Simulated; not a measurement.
# Ir6S2, PBE: a self-consistent calculation at fixed positions

Program: an electronic-structure code (development build), plane waves with its own PAW datasets. The cell is a known structure type with other elements put in, at an estimated volume. It was generated, and needn't be a real material.

## Input

Lengths are in Å, energies in eV and positions fractional. Keys for the starting density, mixing and convergence are left out.

```yaml
crystal:
  lattice:
    - [3.97648222, 0.0, 0.0]
    - [0.0, 3.97648222, 0.0]
    - [0.0, 0.0, 7.95296444]
  atoms:
    - { symbol: Ir, position: [0.0, 0.5, 0.25] }
    - { symbol: Ir, position: [0.0, 0.5, 0.75] }
    - { symbol: Ir, position: [0.5, 0.0, 0.25] }
    - { symbol: Ir, position: [0.5, 0.0, 0.75] }
    - { symbol: Ir, position: [0.5, 0.5, 0.0] }
    - { symbol: Ir, position: [0.5, 0.5, 0.5] }
    - { symbol: S, position: [0.0, 0.0, 0.0] }
    - { symbol: S, position: [0.0, 0.0, 0.5] }
kpoints:
  mp_grid: { grid: [5, 5, 3], shift: [0.0, 0.0, 0.0] }
magnetization:
  spin_polarized: false
scf:
  occupations: { method: fermi_dirac, width: 0.1157 }
hamiltonian:
  pseudopotentials: { kind: paw }
  xc: pbe
basis:
  ecutwfc: 420
```

## Result

- Free energy: -73409.8668 eV per cell, -9176.2333 eV per atom (its zero depends on the PAW datasets)
- Energy extrapolated to zero smearing: -73409.6894 eV per cell
- Valence electrons: 114
- k-points at the start of the run: 12
- Spin: not polarised

Electrons near each atom are the smooth valence density's integral over a sphere (radii in Å: Ir 1.40, S 1.32). The spheres may overlap, only waves up to 11 Å⁻¹ are summed, and the values aren't ionic charges.

| Atom | Electrons |
|---|---|
| Ir 1 | 15.85 |
| Ir 2 | 15.85 |
| Ir 3 | 15.85 |
| Ir 4 | 15.85 |
| Ir 5 | 15.85 |
| Ir 6 | 15.85 |
| S 7 | 5.13 |
| S 8 | 5.13 |

Long-wave Fourier components of the smooth valence density, as its integral over the cell times exp(-iG·r), in electrons:

| h k l | d, Å | Re | Im |
|---|---|---|---|
| 0 0 2 | 3.977 | -17.5 | 0.00 |
| 0 1 0 | 3.977 | -17.5 | 0.00 |
| 1 0 0 | 3.977 | -17.5 | 0.00 |
| 0 1 2 | 2.812 | -14.1 | 0.00 |
| 0 1 -2 | 2.812 | -14.1 | 0.00 |
| 1 0 2 | 2.812 | -14.1 | 0.00 |
| 1 0 -2 | 2.812 | -14.1 | 0.00 |
| 1 1 0 | 2.812 | -14.1 | 0.00 |
| 1 -1 0 | 2.812 | -14.1 | 0.00 |
| 1 1 2 | 2.296 | 45.4 | 0.00 |
| 1 1 -2 | 2.296 | 45.4 | 0.00 |
| 1 -1 2 | 2.296 | 45.4 | 0.00 |
| 1 -1 -2 | 2.296 | 45.4 | 0.00 |
| 0 0 4 | 1.988 | 35.2 | 0.00 |

This state isn't known to be the ground state.
